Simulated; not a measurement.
# Y2Se6Ag2Ba2, r2SCAN: a self-consistent calculation at fixed positions

Program: an electronic-structure code (development build), plane waves with its own PAW datasets. The cell is strained, with displaced atoms. It was generated, and needn't be a real material.

## Input

Lengths are in Å, energies in eV and positions fractional. Keys for the starting density, mixing and convergence are left out.

```yaml
crystal:
  lattice:
    - [4.279884, -0.077007, -0.047594]
    - [2.267378, -6.979449, -0.121864]
    - [0.119418, -0.148687, -10.748462]
  atoms:
    - { symbol: "Y", position: [0.966945, 0.998068, 0.985151] }
    - { symbol: "Y", position: [0.048889, 0.018046, 0.479817] }
    - { symbol: Se, position: [0.675131, 0.71236, 0.942971] }
    - { symbol: Se, position: [0.36246, 0.289278, 0.473694] }
    - { symbol: Se, position: [0.421305, 0.252839, 0.031651] }
    - { symbol: Se, position: [0.613065, 0.764456, 0.548894] }
    - { symbol: Ag, position: [0.437231, 0.945374, 0.788682] }
    - { symbol: Ag, position: [0.499432, 0.030509, 0.269048] }
    - { symbol: Se, position: [0.13165, 0.853246, 0.255276] }
    - { symbol: Se, position: [0.90422, 0.107279, 0.716506] }
    - { symbol: Ba, position: [0.238121, 0.484683, 0.734786] }
    - { symbol: Ba, position: [0.79399, 0.450983, 0.252578] }
kpoints:
  mp_grid: { grid: [5, 3, 2], shift: [0.0, 0.5, 0.5] }
magnetization:
  spin_polarized: false
scf:
  occupations: { method: fermi_dirac }
  lower_state_search: "off"
hamiltonian:
  pseudopotentials: { kind: paw }
  xc: r2scan
basis:
  ecutwfc: 500
```

## Result

- Free energy: -67743.7382 eV per cell, -5645.3115 eV per atom (its zero depends on the PAW datasets)
- Energy extrapolated to zero smearing: -67743.7382 eV per cell
- Valence electrons: 176
- k-points at the start of the run: 15
- Spin: not polarised

Electrons near each atom are the smooth valence density's integral over a sphere (radii in Å: Y 1.40, Se 1.40, Ag 1.40, Ba 1.40). The spheres may overlap, only waves up to 11 Å⁻¹ are summed, and the values aren't ionic charges.

| Atom | Electrons |
|---|---|
| Y 1 | 8.88 |
| Y 2 | 8.99 |
| Se 3 | 15.23 |
| Se 4 | 15.15 |
| Se 5 | 15.17 |
| Se 6 | 15.16 |
| Ag 7 | 18.40 |
| Ag 8 | 18.22 |
| Se 9 | 15.32 |
| Se 10 | 15.36 |
| Ba 11 | 7.33 |
| Ba 12 | 7.31 |

Long-wave Fourier components of the smooth valence density, as its integral over the cell times exp(-iG·r), in electrons:

| h k l | d, Å | Re | Im |
|---|---|---|---|
| 0 0 1 | 10.743 | -2.89 | 3.46 |
| 0 1 0 | 6.936 | 51.2 | 1.13 |
| 0 1 1 | 5.901 | -5.60 | 4.03 |
| 0 1 -1 | 5.756 | 3.32 | 2.88 |
| 0 0 2 | 5.372 | -5.98 | 9.63 |
| 0 1 2 | 4.304 | -32.1 | 0.07 |
| 0 1 -2 | 4.192 | -17.3 | -13.8 |
| 1 1 0 | 4.129 | -20.4 | -3.80 |
| 1 0 0 | 4.046 | -29.7 | -4.92 |
| 1 1 1 | 3.892 | 11.3 | 1.51 |
| 1 1 -1 | 3.817 | -15.8 | 4.15 |
| 1 0 1 | 3.802 | -13.7 | 8.07 |
| 1 0 -1 | 3.772 | 7.96 | 6.81 |
| 0 0 3 | 3.581 | 3.37 | 12.2 |

This state isn't known to be the ground state.
